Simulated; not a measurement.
# O6Sr2GdRe, PBE: a self-consistent calculation at fixed positions

Program: an electronic-structure code (development build), plane waves with its own PAW datasets. The cell is disordered. It was generated, and needn't be a real material.

## Input

Lengths are in Å, energies in eV and positions fractional. Keys for the starting density, mixing and convergence are left out.

```yaml
crystal:
  lattice:
    - [4.344113, -0.17318, 0.630618]
    - [0.096197, 6.080501, -0.200464]
    - [0.457943, -0.571616, 6.057251]
  atoms:
    - { symbol: O, position: [0.417872, 0.292877, 0.014723] }
    - { symbol: O, position: [0.157341, 0.85256, 0.449403] }
    - { symbol: O, position: [0.323971, 0.97361, 0.666145] }
    - { symbol: O, position: [0.973671, 0.214855, 0.209139] }
    - { symbol: O, position: [0.981329, 0.851636, 0.799403] }
    - { symbol: O, position: [0.141775, 0.473495, 0.183848] }
    - { symbol: Sr, position: [0.958831, 0.402271, 0.813867] }
    - { symbol: Sr, position: [0.417163, 0.797056, 0.999749] }
    - { symbol: Gd, position: [0.652322, 0.645795, 0.443937] }
    - { symbol: Re, position: [0.379459, 0.181316, 0.377679] }
kpoints:
  mp_grid: { grid: [4, 3, 3], shift: [0.0, 0.0, 0.5] }
magnetization:
  spin_polarized: false
scf:
  occupations: { method: fermi_dirac }
  lower_state_search: "off"
hamiltonian:
  pseudopotentials: { kind: paw }
  xc: pbe
basis:
  ecutwfc: 420
```

## Result

- Free energy: -30674.1320 eV per cell, -3067.4132 eV per atom (its zero depends on the PAW datasets)
- Energy extrapolated to zero smearing: -30673.6327 eV per cell
- Valence electrons: 89
- k-points at the start of the run: 19
- Spin: not polarised

Electrons near each atom are the smooth valence density's integral over a sphere (radii in Å: O 0.95, Sr 1.40, Gd 1.40, Re 1.40). The spheres may overlap, only waves up to 11 Å⁻¹ are summed, and the values aren't ionic charges.

| Atom | Electrons |
|---|---|
| O 1 | 5.49 |
| O 2 | 5.53 |
| O 3 | 5.49 |
| O 4 | 5.42 |
| O 5 | 5.51 |
| O 6 | 5.52 |
| Sr 7 | 8.11 |
| Sr 8 | 8.17 |
| Gd 9 | 15.86 |
| Re 10 | 13.26 |

Long-wave Fourier components of the smooth valence density, as its integral over the cell times exp(-iG·r), in electrons:

| h k l | d, Å | Re | Im |
|---|---|---|---|
| 0 1 0 | 6.037 | -1.60 | 1.71 |
| 0 0 1 | 5.907 | -9.59 | -9.34 |
| 0 1 -1 | 4.505 | 5.98 | -12.5 |
| 1 0 0 | 4.285 | -5.42 | -12.1 |
| 0 1 1 | 3.986 | -12.3 | -2.85 |
| 1 0 1 | 3.897 | 3.80 | 3.27 |
| 1 -1 0 | 3.496 | 5.92 | -10.1 |
| 1 1 0 | 3.493 | -11.7 | -14.1 |
| 1 -1 1 | 3.403 | -7.38 | 7.89 |
| 1 1 1 | 3.159 | 4.70 | 14.0 |
| 1 0 -1 | 3.156 | 9.64 | -9.87 |
| 0 2 0 | 3.018 | -12.4 | 2.36 |
| 0 0 2 | 2.954 | 5.20 | 13.6 |
| 1 1 -1 | 2.874 | 2.68 | 4.73 |

This state isn't known to be the ground state.
